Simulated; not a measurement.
# Ba2As2B2F8, r2SCAN: a self-consistent calculation at fixed positions

Program: an electronic-structure code (development build), plane waves with its own PAW datasets. The cell is a known structure type with other elements put in, at an estimated volume. It was generated, and needn't be a real material.

## Input

Lengths are in Å, energies in eV and positions fractional. Keys for the starting density, mixing and convergence are left out.

```yaml
crystal:
  lattice:
    - [5.074661, 0.0, 0.0]
    - [0.0, 9.076732, 0.0]
    - [0.0, 0.0, 4.59515]
  atoms:
    - { symbol: Ba, position: [0.0, 0.70204, 0.9777] }
    - { symbol: Ba, position: [0.5, 0.29796, 0.4777] }
    - { symbol: As, position: [0.5, 0.51853, 0.9849] }
    - { symbol: As, position: [0.0, 0.48147, 0.4849] }
    - { symbol: B, position: [0.5, 0.8673, 0.403] }
    - { symbol: B, position: [0.0, 0.1327, 0.903] }
    - { symbol: F, position: [0.5, 0.8561, 0.1041] }
    - { symbol: F, position: [0.0, 0.1439, 0.6041] }
    - { symbol: F, position: [0.2811, 0.7988, 0.468] }
    - { symbol: F, position: [0.2189, 0.2012, 0.968] }
    - { symbol: F, position: [0.7189, 0.7988, 0.468] }
    - { symbol: F, position: [0.7811, 0.2012, 0.968] }
    - { symbol: F, position: [0.5, 0.0085, 0.477] }
    - { symbol: F, position: [0.0, 0.9915, 0.977] }
kpoints:
  mp_grid: { grid: [4, 2, 4], shift: [0.5, 0.0, 0.0] }
magnetization:
  spin_polarized: false
scf:
  occupations: { method: cold, width: 0.2426 }
  lower_state_search: "off"
hamiltonian:
  pseudopotentials: { kind: paw }
  xc: r2scan
basis:
  ecutwfc: 500
```

## Result

- Free energy: -28461.4329 eV per cell, -2032.9595 eV per atom (its zero depends on the PAW datasets)
- Energy extrapolated to zero smearing: -28461.4298 eV per cell
- Valence electrons: 112
- k-points at the start of the run: 12
- Spin: not polarised

Electrons near each atom are the smooth valence density's integral over a sphere (radii in Å: Ba 1.40, As 1.40, B 1.15, F 0.96). The spheres may overlap, only waves up to 11 Å⁻¹ are summed, and the values aren't ionic charges.

| Atom | Electrons |
|---|---|
| Ba 1 | 7.43 |
| Ba 2 | 7.43 |
| As 3 | 13.88 |
| As 4 | 13.88 |
| B 5 | 7.64 |
| B 6 | 7.64 |
| F 7 | 6.92 |
| F 8 | 6.92 |
| F 9 | 6.96 |
| F 10 | 6.96 |
| F 11 | 6.96 |
| F 12 | 6.96 |
| F 13 | 6.93 |
| F 14 | 6.93 |

Long-wave Fourier components of the smooth valence density, as its integral over the cell times exp(-iG·r), in electrons:

| h k l | d, Å | Re | Im |
|---|---|---|---|
| 0 1 0 | 9.077 | 0.47 | 0.00 |
| 0 2 0 | 4.538 | 3.01 | 0.00 |
| 1 1 0 | 4.429 | 0.00 | -8.41 |
| 1 -1 0 | 4.429 | 0.00 | 8.41 |
| 0 1 1 | 4.100 | 10.2 | -3.82 |
| 0 1 -1 | 4.100 | -10.2 | -3.82 |
| 1 0 1 | 3.406 | -4.54 | 10.3 |
| 1 0 -1 | 3.406 | -4.54 | -10.3 |
| 1 2 0 | 3.383 | 0.00 | -15.0 |
| 1 -2 0 | 3.383 | 0.00 | 15.0 |
| 0 2 1 | 3.229 | 11.7 | -14.0 |
| 0 2 -1 | 3.229 | -11.7 | -14.0 |
| 1 1 1 | 3.189 | 26.6 | 8.75 |
| 1 1 -1 | 3.189 | 26.6 | -8.75 |

This state isn't known to be the ground state.
